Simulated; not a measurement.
# Sb2K6, PBE: a self-consistent calculation at fixed positions

Program: an electronic-structure code (development build), plane waves with its own PAW datasets. The cell is a known structure type with other elements put in, then strained and with its atoms displaced. It was generated, and needn't be a real material.

## Input

Lengths are in Å, energies in eV and positions fractional. Keys for the starting density, mixing and convergence are left out.

```yaml
crystal:
  lattice:
    - [2.982818, 5.165122, 0.009671]
    - [-2.946761, 5.144304, -0.019959]
    - [0.052325, -0.010489, 10.594536]
  atoms:
    - { symbol: Sb, position: [0.295135, 0.347187, 0.243881] }
    - { symbol: Sb, position: [0.680446, 0.657056, 0.757786] }
    - { symbol: K, position: [0.333434, 0.347017, 0.592809] }
    - { symbol: K, position: [0.673966, 0.669258, 0.074431] }
    - { symbol: K, position: [0.321457, 0.319613, 0.911584] }
    - { symbol: K, position: [0.683586, 0.660686, 0.423759] }
    - { symbol: K, position: [0.027679, 0.971748, 0.253642] }
    - { symbol: K, position: [0.016509, 0.017079, 0.76561] }
kpoints:
  mp_grid: { grid: [4, 4, 2], shift: [0.5, 0.0, 0.5] }
magnetization:
  spin_polarized: false
scf:
  occupations: { method: fermi_dirac, width: 0.0418 }
  lower_state_search: "off"
hamiltonian:
  pseudopotentials: { kind: paw }
  xc: pbe
basis:
  ecutwfc: 420
```

## Result

- Free energy: -22198.6999 eV per cell, -2774.8375 eV per atom (its zero depends on the PAW datasets)
- Energy extrapolated to zero smearing: -22198.6999 eV per cell
- Valence electrons: 84
- k-points at the start of the run: 16
- Spin: not polarised

Electrons near each atom are the smooth valence density's integral over a sphere (radii in Å: Sb 1.40, K 1.40). The spheres may overlap, only waves up to 11 Å⁻¹ are summed, and the values aren't ionic charges.

| Atom | Electrons |
|---|---|
| Sb 1 | 13.10 |
| Sb 2 | 13.13 |
| K 3 | 7.83 |
| K 4 | 7.85 |
| K 5 | 7.85 |
| K 6 | 7.83 |
| K 7 | 7.87 |
| K 8 | 7.87 |

Long-wave Fourier components of the smooth valence density, as its integral over the cell times exp(-iG·r), in electrons:

| h k l | d, Å | Re | Im |
|---|---|---|---|
| 0 0 1 | 10.594 | 2.07 | 1.32 |
| 0 0 2 | 5.297 | -25.3 | 1.90 |
| 1 0 0 | 5.155 | -7.67 | -2.35 |
| 1 1 0 | 5.155 | -15.8 | -2.25 |
| 0 1 0 | 5.124 | -14.4 | 0.65 |
| 1 0 1 | 4.650 | -10.8 | -2.79 |
| 1 1 -1 | 4.639 | -11.1 | -1.64 |
| 1 1 1 | 4.631 | 8.45 | -0.33 |
| 0 1 -1 | 4.630 | 7.36 | -0.15 |
| 1 0 -1 | 4.622 | 11.0 | 2.07 |
| 0 1 1 | 4.596 | -5.40 | -0.56 |
| 1 0 2 | 3.709 | -11.3 | 5.90 |
| 0 1 -2 | 3.701 | -4.96 | -0.82 |
| 1 1 -2 | 3.698 | -8.82 | 0.08 |

This state isn't known to be the ground state.
